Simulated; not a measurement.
# Sb2Au2K4, PBE: a self-consistent calculation at fixed positions

Program: an electronic-structure code (development build), plane waves with its own PAW datasets. The cell is a known structure type with other elements put in, then strained and with its atoms displaced. It was generated, and needn't be a real material.

## Input

Lengths are in Å, energies in eV and positions fractional. Keys for the starting density, mixing and convergence are left out.

```yaml
crystal:
  lattice:
    - [5.276199, 4.318598, 0.011075]
    - [5.203951, -4.229946, 0.025737]
    - [-0.023173, 0.011326, -6.550741]
  atoms:
    - { symbol: Sb, position: [0.187523, 0.834401, 0.7726] }
    - { symbol: Sb, position: [0.798563, 0.192704, 0.259519] }
    - { symbol: Au, position: [0.501443, 0.480692, 0.002058] }
    - { symbol: Au, position: [0.474297, 0.518027, 0.494917] }
    - { symbol: K, position: [0.682516, 0.953938, 0.765759] }
    - { symbol: K, position: [0.356764, 0.018276, 0.261804] }
    - { symbol: K, position: [0.975104, 0.702698, 0.252192] }
    - { symbol: K, position: [0.038959, 0.285952, 0.748136] }
kpoints:
  mp_grid: { grid: [3, 3, 3], shift: [0.0, 0.5, 0.0] }
magnetization:
  spin_polarized: false
scf:
  occupations: { method: fermi_dirac }
  lower_state_search: "off"
hamiltonian:
  pseudopotentials: { kind: paw }
  xc: pbe
basis:
  ecutwfc: 420
```

## Result

- Free energy: -45421.0584 eV per cell, -5677.6323 eV per atom (its zero depends on the PAW datasets)
- Energy extrapolated to zero smearing: -45421.0560 eV per cell
- Valence electrons: 104
- k-points at the start of the run: 14
- Spin: not polarised

Electrons near each atom are the smooth valence density's integral over a sphere (radii in Å: Sb 1.40, Au 1.40, K 1.40). The spheres may overlap, only waves up to 11 Å⁻¹ are summed, and the values aren't ionic charges.

| Atom | Electrons |
|---|---|
| Sb 1 | 13.04 |
| Sb 2 | 13.02 |
| Au 3 | 17.63 |
| Au 4 | 17.63 |
| K 5 | 7.83 |
| K 6 | 7.83 |
| K 7 | 7.83 |
| K 8 | 7.85 |

Long-wave Fourier components of the smooth valence density, as the integral over the cell of the density times exp(-iG·r), in electrons:

| h k l | d, Å | Re | Im |
|---|---|---|---|
| 1 0 0 | 6.679 | -17.9 | -1.92 |
| 0 1 0 | 6.569 | -11.6 | 0.06 |
| 0 0 1 | 6.551 | 1.10 | -0.88 |
| 1 1 0 | 5.239 | 40.9 | 1.97 |
| 1 0 -1 | 4.681 | -13.3 | -1.53 |
| 1 0 1 | 4.673 | 13.5 | 4.32 |
| 0 1 -1 | 4.655 | 11.7 | -3.97 |
| 0 1 1 | 4.622 | -10.0 | 1.40 |
| 1 -1 0 | 4.274 | 8.10 | 1.01 |
| 1 1 -1 | 4.106 | -3.44 | 2.05 |
| 1 1 1 | 4.077 | 5.03 | 0.90 |
| 1 -1 1 | 3.585 | -7.42 | -1.45 |
| 1 -1 -1 | 3.574 | 7.73 | -10.5 |
| 2 0 0 | 3.340 | 15.5 | 2.90 |

This state isn't known to be the ground state.
